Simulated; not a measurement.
# W2C2, a composed functional: a self-consistent calculation at fixed positions

Program: an electronic-structure code (development build), plane waves with its own PAW datasets. The cell is strained, with displaced atoms. It was generated, and needn't be a real material.

## Input

Lengths are in Å, energies in eV and positions fractional. Keys for the starting density, mixing and convergence are left out.

```yaml
crystal:
  lattice:
    - [1.48164, 2.567831, 0.006182]
    - [-1.471139, 2.56873, 2.906304]
    - [1.481128, -2.560572, 2.904181]
  atoms:
    - { symbol: W, position: [0.980163, 0.012349, 0.990414] }
    - { symbol: W, position: [0.016214, 0.489234, 0.489469] }
    - { symbol: C, position: [0.735388, 0.037049, 0.432217] }
    - { symbol: C, position: [0.649028, 0.626865, 0.953824] }
kpoints:
  mp_grid: { grid: [7, 5, 5], shift: [0.5, 0.0, 0.5] }
magnetization:
  spin_polarized: false
scf:
  occupations: { method: fermi_dirac }
  lower_state_search: "off"
hamiltonian:
  pseudopotentials: { kind: paw }
  xc: { exchange: { b88: 0.53, rpbe: 0.47 }, correlation: lyp }
basis:
  ecutwfc: 420
```

## Result

- Free energy: -21298.3642 eV per cell, -5324.5910 eV per atom (its zero depends on the PAW datasets)
- Energy extrapolated to zero smearing: -21298.3516 eV per cell
- Valence electrons: 36
- k-points at the start of the run: 88
- Spin: not polarised

Electrons near each atom are the smooth valence density's integral over a sphere (radii in Å: W 1.40, C 1.06). The spheres may overlap, only waves up to 11 Å⁻¹ are summed, and the values aren't ionic charges.

| Atom | Electrons |
|---|---|
| W 1 | 12.89 |
| W 2 | 12.76 |
| C 3 | 4.04 |
| C 4 | 4.05 |

Long-wave Fourier components of the smooth valence density, as its integral over the cell times exp(-iG·r), in electrons:

| h k l | d, Å | Re | Im |
|---|---|---|---|
| 0 0 1 | 3.845 | 0.15 | -0.44 |
| 0 1 0 | 3.839 | 0.82 | 0.09 |
| 0 1 1 | 2.905 | 9.76 | 1.56 |
| 1 1 0 | 2.645 | -0.05 | 0.52 |
| 1 0 -1 | 2.636 | -1.32 | 1.45 |
| 1 1 -1 | 2.566 | 10.0 | -4.09 |
| 1 0 0 | 2.565 | 10.5 | 3.67 |
| 0 1 -1 | 2.560 | 9.35 | 2.08 |
| 1 1 1 | 1.927 | 7.59 | -1.75 |
| 1 2 0 | 1.926 | 8.52 | 1.73 |
| 0 0 2 | 1.922 | 8.78 | 2.36 |
| 1 0 -2 | 1.921 | 7.71 | 1.15 |
| 0 2 0 | 1.919 | 7.97 | -1.71 |
| 1 -1 -1 | 1.919 | 7.88 | -1.92 |

This state isn't known to be the ground state.
